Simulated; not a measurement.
# Ba6Sn2O2, a composed functional: a self-consistent calculation at fixed positions

Program: an electronic-structure code (development build), plane waves with its own PAW datasets. The cell is strained, with displaced atoms. It was generated, and needn't be a real material.

## Input

Lengths are in Å, energies in eV and positions fractional. Keys for the starting density, mixing and convergence are left out.

```yaml
crystal:
  lattice:
    - [-0.01673, 7.786515, 0.014059]
    - [7.806345, -0.01673, -0.00923]
    - [3.901335, 3.87495, -5.512992]
  atoms:
    - { symbol: Ba, position: [0.254558, 0.219568, 0.512509] }
    - { symbol: Ba, position: [0.741398, 0.760885, 0.508135] }
    - { symbol: Ba, position: [0.279894, 0.267027, 0.966975] }
    - { symbol: Ba, position: [0.252989, 0.737319, 0.007182] }
    - { symbol: Ba, position: [0.734897, 0.735898, 0.032359] }
    - { symbol: Ba, position: [0.768491, 0.268681, 0.969473] }
    - { symbol: Sn, position: [0.238188, 0.750278, 0.494135] }
    - { symbol: Sn, position: [0.748788, 0.260163, 0.494076] }
    - { symbol: O, position: [0.996617, 0.00323, 0.992699] }
    - { symbol: O, position: [0.515191, 0.530347, 0.979608] }
kpoints:
  mp_grid: { grid: [3, 3, 3], shift: [0.0, 0.0, 0.5] }
magnetization:
  spin_polarized: false
scf:
  occupations: { method: fermi_dirac }
  lower_state_search: "off"
hamiltonian:
  pseudopotentials: { kind: paw }
  xc: { exchange: pbe, correlation: pbe }
basis:
  ecutwfc: 420
```

## Result

- Free energy: -48889.7322 eV per cell, -4888.9732 eV per atom (its zero depends on the PAW datasets)
- Energy extrapolated to zero smearing: -48889.7090 eV per cell
- Valence electrons: 100
- k-points at the start of the run: 14
- Spin: not polarised

Electrons near each atom are the smooth valence density's integral over a sphere (radii in Å: Ba 1.40, Sn 1.40, O 0.95). The spheres may overlap, only waves up to 11 Å⁻¹ are summed, and the values aren't ionic charges.

| Atom | Electrons |
|---|---|
| Ba 1 | 7.38 |
| Ba 2 | 7.39 |
| Ba 3 | 7.38 |
| Ba 4 | 7.39 |
| Ba 5 | 7.40 |
| Ba 6 | 7.38 |
| Sn 7 | 12.20 |
| Sn 8 | 12.20 |
| O 9 | 5.57 |
| O 10 | 5.60 |

Long-wave Fourier components of the smooth valence density, as the integral over the cell of the density times exp(-iG·r), in electrons:

| h k l | d, Å | Re | Im |
|---|---|---|---|
| 0 1 1 | 6.379 | 0.97 | 0.55 |
| 1 0 0 | 6.372 | -1.15 | 0.78 |
| 0 1 0 | 6.365 | -1.66 | 1.20 |
| 1 0 1 | 6.351 | -0.07 | 0.05 |
| 1 -1 0 | 5.525 | 1.19 | -1.47 |
| 0 0 1 | 5.515 | 0.93 | 2.05 |
| 1 1 1 | 5.501 | 1.33 | -1.02 |
| 1 -1 -1 | 3.912 | 20.3 | 1.22 |
| 0 2 1 | 3.903 | 19.9 | -1.51 |
| 1 1 0 | 3.897 | 20.3 | -2.38 |
| 1 -1 1 | 3.895 | 20.3 | 4.37 |
| 2 0 1 | 3.893 | 20.2 | 3.63 |
| 1 1 2 | 3.893 | 20.4 | 3.63 |
| 1 -2 -1 | 3.336 | -1.27 | -0.70 |

This state isn't known to be the ground state.
